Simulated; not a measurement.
# Ge2ThRu2, PBE with spin-orbit coupling: a self-consistent calculation at fixed positions

Program: an electronic-structure code (development build), plane waves with its own PAW datasets. The cell is a known structure type with other elements put in, at an estimated volume. It was generated, and needn't be a real material.

## Input

Lengths are in Å, energies in eV and positions fractional. Keys for the starting density, mixing and convergence are left out.

```yaml
crystal:
  lattice:
    - [0.0, 4.29142063, 0.0]
    - [4.29142063, 0.0, 0.0]
    - [2.14570981, 2.14570981, -4.94621033]
  atoms:
    - { symbol: Ge, position: [0.375, 0.375, 0.25] }
    - { symbol: Ge, position: [0.625, 0.625, 0.75] }
    - { symbol: Th, position: [0.0, 0.0, 0.0] }
    - { symbol: Ru, position: [0.75, 0.25, 0.5], spin: 2, spin_axis: [0.36977, 0.36977, -0.85238] }
    - { symbol: Ru, position: [0.25, 0.75, 0.5], spin: 2, spin_axis: [0.36977, 0.36977, -0.85238] }
kpoints:
  mp_grid: { grid: [5, 5, 4], shift: [0.5, 0.5, 0.0] }
magnetization:
  noncollinear: true
  spin_orbit: true
scf:
  occupations: { method: fermi_dirac, width: 0.1228 }
hamiltonian:
  pseudopotentials: { kind: paw_fr }
  xc: pbe
basis:
  ecutwfc: 420
```

## Result

- Free energy: -33661.0451 eV per cell, -6732.2090 eV per atom (its zero depends on the PAW datasets)
- Energy extrapolated to zero smearing: -33660.9786 eV per cell
- Valence electrons: 72
- k-points at the start of the run: 33
- Spin: spinor wavefunctions, with every site's spin moment under 0.01 μB

Electrons near each atom are the smooth valence density's integral over a sphere (radii in Å: Ge 1.40, Th 1.40, Ru 1.40). The spheres may overlap, only waves up to 11 Å⁻¹ are summed, and the values aren't ionic charges.

| Atom | Electrons |
|---|---|
| Ge 1 | 13.49 |
| Ge 2 | 13.49 |
| Th 3 | 8.44 |
| Ru 4 | 15.36 |
| Ru 5 | 15.36 |

Long-wave Fourier components of the smooth valence density, as its integral over the cell times exp(-iG·r), in electrons:

| h k l | d, Å | Re | Im |
|---|---|---|---|
| 0 0 1 | 4.946 | -18.8 | 0.00 |
| 0 1 0 | 3.937 | -9.67 | 0.00 |
| 1 0 0 | 3.937 | -9.67 | 0.00 |
| 0 1 1 | 3.937 | -9.67 | 0.00 |
| 1 0 1 | 3.937 | -9.67 | 0.00 |
| 1 -1 0 | 3.034 | 3.75 | 0.00 |
| 1 1 1 | 3.034 | 3.75 | 0.00 |
| 0 1 -1 | 2.615 | 15.3 | 0.00 |
| 1 0 -1 | 2.615 | 15.3 | 0.00 |
| 0 1 2 | 2.615 | 15.3 | 0.00 |
| 1 0 2 | 2.615 | 15.3 | 0.00 |
| 1 1 0 | 2.587 | 19.2 | 0.00 |
| 1 -1 1 | 2.587 | 19.2 | 0.00 |
| 1 -1 -1 | 2.587 | 19.2 | 0.00 |

This state isn't known to be the ground state.
